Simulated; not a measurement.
# Cd2P2S6, a composed functional: a self-consistent calculation at fixed positions

Program: an electronic-structure code (development build), plane waves with its own PAW datasets. The cell is a slab in vacuum. It was generated, and needn't be a real material.

## Input

Lengths are in Å, energies in eV and positions fractional. Keys for the starting density, mixing and convergence are left out.

```yaml
crystal:
  lattice:
    - [7.351421, 0.0, 0.0]
    - [2.713462, -5.667819, 0.0]
    - [0.0, 0.0, 21.50549695]
  atoms:
    - { symbol: Cd, position: [0.06634, 0.737206, 0.42340359] }
    - { symbol: Cd, position: [0.219654, 0.667937, 0.58698307] }
    - { symbol: P, position: [0.26111, 0.139305, 0.49224114] }
    - { symbol: P, position: [0.98435, 0.237399, 0.50922862] }
    - { symbol: S, position: [0.34147, 0.43987, 0.48116776] }
    - { symbol: S, position: [0.278071, 0.938036, 0.39524778] }
    - { symbol: S, position: [0.401895, 0.975755, 0.56031903] }
    - { symbol: S, position: [0.896939, 0.013691, 0.5293923] }
    - { symbol: S, position: [0.979051, 0.441335, 0.60475222] }
    - { symbol: S, position: [0.831789, 0.48547, 0.43897224] }
kpoints:
  mp_grid: { grid: [3, 3, 1], shift: [0.5, 0.0, 0.0] }
magnetization:
  spin_polarized: false
scf:
  occupations: { method: cold, width: 0.17 }
  lower_state_search: "off"
hamiltonian:
  pseudopotentials: { kind: paw }
  xc: { exchange: { rpbe: 0.51, slater: 0.49 }, correlation: vwn5 }
efield:
  axis: 3
  dipole_correction: true
  amplitude: 0.191
basis:
  ecutwfc: 420
```

## Result

- Free energy: -23319.9004 eV per cell, -2331.9900 eV per atom (its zero depends on the PAW datasets)
- Energy extrapolated to zero smearing: -23319.9004 eV per cell
- Valence electrons: 86
- k-points at the start of the run: 5
- Spin: not polarised

Electrons near each atom are the smooth valence density's integral over a sphere (radii in Å: Cd 1.40, P 1.39, S 1.32). The spheres may overlap, only waves up to 11 Å⁻¹ are summed, and the values aren't ionic charges.

| Atom | Electrons |
|---|---|
| Cd 1 | 18.72 |
| Cd 2 | 18.55 |
| P 3 | 5.71 |
| P 4 | 5.83 |
| S 5 | 5.34 |
| S 6 | 5.16 |
| S 7 | 5.63 |
| S 8 | 5.66 |
| S 9 | 5.10 |
| S 10 | 5.28 |

Long-wave Fourier components of the smooth valence density, as its integral over the cell times exp(-iG·r), in electrons:

| h k l | d, Å | Re | Im |
|---|---|---|---|
| 0 0 1 | 21.506 | -76.2 | 1.45 |
| 0 0 2 | 10.753 | 50.6 | -1.96 |
| 0 0 3 | 7.168 | -18.6 | 1.06 |
| 1 0 0 | 6.631 | 27.4 | -32.6 |
| 1 0 1 | 6.336 | -20.2 | 24.8 |
| 1 0 -1 | 6.336 | -27.7 | 31.4 |
| 1 1 0 | 5.689 | 13.0 | 14.4 |
| 0 1 0 | 5.668 | -7.25 | 24.3 |
| 1 0 2 | 5.644 | 8.23 | -9.87 |
| 1 0 -2 | 5.644 | 21.4 | -22.9 |
| 1 1 1 | 5.500 | -11.4 | -11.8 |
| 1 1 -1 | 5.500 | -11.4 | -14.1 |
| 0 1 1 | 5.481 | 7.69 | -24.5 |
| 0 1 -1 | 5.481 | 4.05 | -15.7 |

This state isn't known to be the ground state.
